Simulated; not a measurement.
# OTa, PBEsol: a self-consistent calculation at fixed positions

Program: an electronic-structure code (development build), plane waves with its own PAW datasets. The system is an isolated atom, molecule or cluster in a periodic box.

## Input

Lengths are in Å, energies in eV and positions fractional. Keys for the starting density, mixing and convergence are left out.

```yaml
crystal:
  lattice:
    - [11.32988, 0.0, 0.0]
    - [0.0, 11.662084, 0.0]
    - [0.0, 0.0, 10.080471]
  atoms:
    - { symbol: O, position: [0.783812, 0.437515, 0.389184] }
    - { symbol: Ta, position: [0.762295, 0.194587, 0.408346] }
kpoints:
  mp_grid: { grid: [1, 1, 1], shift: [0.0, 0.0, 0.0] }
magnetization:
  spin_polarized: false
scf:
  occupations: { method: fermi_dirac, width: 0.0179 }
  lower_state_search: "off"
hamiltonian:
  pseudopotentials: { kind: paw }
  xc: pbesol
basis:
  ecutwfc: 420
```

## Result

- Free energy: -10353.5770 eV per cell, -5176.7885 eV per atom (its zero depends on the PAW datasets)
- Energy extrapolated to zero smearing: -10353.5568 eV per cell
- Valence electrons: 19
- k-points at the start of the run: 1
- Spin: not polarised

Electrons near each atom are the smooth valence density's integral over a sphere (radii in Å: O 0.95, Ta 1.40). The spheres may overlap, only waves up to 11 Å⁻¹ are summed, and the values aren't ionic charges.

| Atom | Electrons |
|---|---|
| O 1 | 5.16 |
| Ta 2 | 10.49 |

Long-wave Fourier components of the smooth valence density, as its integral over the cell times exp(-iG·r), in electrons:

| h k l | d, Å | Re | Im |
|---|---|---|---|
| 0 1 0 | 11.662 | -1.73 | -13.6 |
| 1 0 0 | 11.330 | 2.23 | 17.9 |
| 0 0 1 | 10.081 | -14.5 | -10.3 |
| 1 1 0 | 8.126 | 12.0 | -2.98 |
| 1 -1 0 | 8.126 | -13.7 | -0.36 |
| 0 1 1 | 7.626 | -6.06 | 12.0 |
| 0 1 -1 | 7.626 | 8.29 | 9.03 |
| 1 0 1 | 7.531 | 8.05 | -15.0 |
| 1 0 -1 | 7.531 | -11.4 | -12.4 |
| 1 1 1 | 6.327 | -11.5 | -4.13 |
| 1 1 -1 | 6.327 | -7.16 | 8.29 |
| 1 -1 1 | 6.327 | 9.87 | 7.42 |
| 1 -1 -1 | 6.327 | 11.3 | -7.28 |
| 0 2 0 | 5.831 | -3.87 | -2.48 |

This state isn't known to be the ground state.
